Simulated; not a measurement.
# F6CdNi, PBE +U: a self-consistent calculation at fixed positions

Program: an electronic-structure code (development build), plane waves with its own PAW datasets. The cell is a known structure type with other elements put in, then strained and with its atoms displaced. It was generated, and needn't be a real material.

## Input

Lengths are in Å, energies in eV and positions fractional. Keys for the starting density, mixing and convergence are left out.

```yaml
crystal:
  lattice:
    - [5.17913, -0.140635, -0.057872]
    - [-2.711359, 4.476604, 0.022068]
    - [0.029215, -2.944644, 4.547058]
  atoms:
    - { symbol: F, position: [0.469781, 0.308594, 0.293152] }
    - { symbol: F, position: [0.017243, 0.455979, 0.239903] }
    - { symbol: F, position: [0.811852, 0.823294, 0.246067] }
    - { symbol: F, position: [0.54618, 0.732576, 0.708849] }
    - { symbol: F, position: [0.001291, 0.581355, 0.744722] }
    - { symbol: F, position: [0.170465, 0.18194, 0.772344] }
    - { symbol: Cd, position: [0.552936, 0.017985, 0.506137] }
    - { symbol: Ni, position: [0.036218, 0.055336, 0.014114], spin: 2.0 }
kpoints:
  mp_grid: { grid: [5, 5, 4], shift: [0.0, 0.5, 0.0] }
magnetization:
  spin_polarized: true
scf:
  occupations: { method: gaussian, width: 0.0195 }
hamiltonian:
  pseudopotentials: { kind: paw }
  xc: pbe
  hubbard:
    projectors: all-electron-ortho-atomic
    sites: [{ species: Ni, l: d, u_eff: 4.71 }]
basis:
  ecutwfc: 420
```

## Result

- Free energy: -18936.8954 eV per cell, -2367.1119 eV per atom (its zero depends on the PAW datasets)
- Energy extrapolated to zero smearing: -18936.8951 eV per cell
- Valence electrons: 80
- k-points at the start of the run: 51
- Spin: collinear
- Total spin moment of the cell: about 0.0 μB

Electrons near each atom are the smooth valence density's integral over a sphere (radii in Å: F 0.96, Cd 1.40, Ni 1.38). The spheres may overlap, only waves up to 11 Å⁻¹ are summed, and the values aren't ionic charges. The spin moments are the program's own, from other spheres that don't overlap.

| Atom | Electrons | Spin moment, μB |
|---|---|---|
| F 1 | 6.53 | -0.33 |
| F 2 | 6.61 | -0.11 |
| F 3 | 6.61 | -0.13 |
| F 4 | 6.53 | -0.36 |
| F 5 | 6.60 | -0.15 |
| F 6 | 6.69 | -0.09 |
| Cd 7 | 18.44 | -0.01 |
| Ni 8 | 17.93 | 1.08 |

Eigenvalues of the Hubbard occupation matrices (spin up; spin down):

- Ni 8 3d: 0.67 0.97 1.00 1.00 1.00; 0.15 0.29 1.00 1.00 1.00

Long-wave Fourier components of the smooth valence density, as its integral over the cell times exp(-iG·r), in electrons:

| h k l | d, Å | Re | Im |
|---|---|---|---|
| 0 0 1 | 4.542 | -3.04 | -0.77 |
| 1 -1 0 | 4.357 | 6.31 | 6.02 |
| 0 1 -1 | 4.193 | 4.70 | -5.36 |
| 1 0 0 | 4.124 | 5.50 | 1.95 |
| 1 -1 1 | 3.764 | 23.5 | -3.73 |
| 1 0 -1 | 3.706 | 24.9 | -7.87 |
| 0 1 0 | 3.690 | 19.8 | -5.01 |
| 1 -1 -1 | 2.755 | 28.8 | 1.09 |
| 0 1 -2 | 2.699 | 25.5 | -4.86 |
| 1 0 1 | 2.656 | 32.7 | -8.42 |
| 1 -2 1 | 2.614 | 12.0 | 1.81 |
| 2 -1 0 | 2.586 | 11.6 | -7.32 |
| 1 1 -1 | 2.494 | 7.46 | -10.2 |
| 1 0 -2 | 2.333 | -6.79 | 2.48 |

This state isn't known to be the ground state.
